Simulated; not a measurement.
# CeSb2Ni2, PBE: a self-consistent calculation at fixed positions

Program: an electronic-structure code (development build), plane waves with its own PAW datasets. The cell is a known structure type with other elements put in, then strained and with its atoms displaced. It was generated, and needn't be a real material.

## Input

Lengths are in Å, energies in eV and positions fractional. Keys for the starting density, mixing and convergence are left out.

```yaml
crystal:
  lattice:
    - [0.012578, 4.556454, 0.068897]
    - [4.742447, 0.012578, 0.036178]
    - [2.336164, 2.205772, -5.069542]
  atoms:
    - { symbol: Ce, position: [0.005327, 0.99902, 0.996281], spin: 1.0 }
    - { symbol: Sb, position: [0.360444, 0.333254, 0.316612] }
    - { symbol: Sb, position: [0.637978, 0.615714, 0.75194] }
    - { symbol: Ni, position: [0.739189, 0.259937, 0.489711], spin: 2.0 }
    - { symbol: Ni, position: [0.247146, 0.777837, 0.514651], spin: 2.0 }
kpoints:
  mp_grid: { grid: [4, 4, 4], shift: [0.5, 0.0, 0.5] }
magnetization:
  spin_polarized: true
scf:
  occupations: { method: gaussian, width: 0.0349 }
hamiltonian:
  pseudopotentials: { kind: paw }
  xc: pbe
basis:
  ecutwfc: 420
```

## Result

- Free energy: -31226.0342 eV per cell, -6245.2068 eV per atom (its zero depends on the PAW datasets)
- Energy extrapolated to zero smearing: -31226.0320 eV per cell
- Valence electrons: 78
- k-points at the start of the run: 32
- Spin: collinear
- Total spin moment of the cell: about 0.9 μB

Electrons near each atom are the smooth valence density's integral over a sphere (radii in Å: Ce 1.40, Sb 1.40, Ni 1.38). The spheres may overlap, only waves up to 11 Å⁻¹ are summed, and the values aren't ionic charges. The spin moments are the program's own, from other spheres that don't overlap.

| Atom | Electrons | Spin moment, μB |
|---|---|---|
| Ce 1 | 9.21 | 0.94 |
| Sb 2 | 13.37 | 0.00 |
| Sb 3 | 13.21 | -0.01 |
| Ni 4 | 17.73 | -0.04 |
| Ni 5 | 17.66 | -0.04 |

Long-wave Fourier components of the smooth valence density, as the integral over the cell of the density times exp(-iG·r), in electrons:

| h k l | d, Å | Re | Im |
|---|---|---|---|
| 0 0 1 | 5.120 | -28.9 | 1.69 |
| 0 1 0 | 4.329 | -5.11 | -2.45 |
| 0 1 1 | 4.278 | -11.2 | 1.56 |
| 1 0 0 | 4.210 | -8.07 | -0.34 |
| 1 0 1 | 4.115 | -3.26 | 2.88 |
| 1 1 1 | 3.293 | -3.74 | 1.55 |
| 1 -1 0 | 3.277 | -4.10 | -7.78 |
| 1 1 0 | 2.812 | 27.2 | -2.63 |
| 0 1 -1 | 2.791 | 18.3 | 5.28 |
| 1 -1 -1 | 2.774 | 26.5 | 4.16 |
| 1 0 -1 | 2.772 | 16.8 | 2.88 |
| 0 1 2 | 2.750 | 23.4 | -4.50 |
| 1 -1 1 | 2.746 | 26.3 | 5.14 |
| 1 1 2 | 2.729 | 25.5 | -1.58 |

This state isn't known to be the ground state. An open f shell has many self-consistent states, and a run often ends in a higher one.
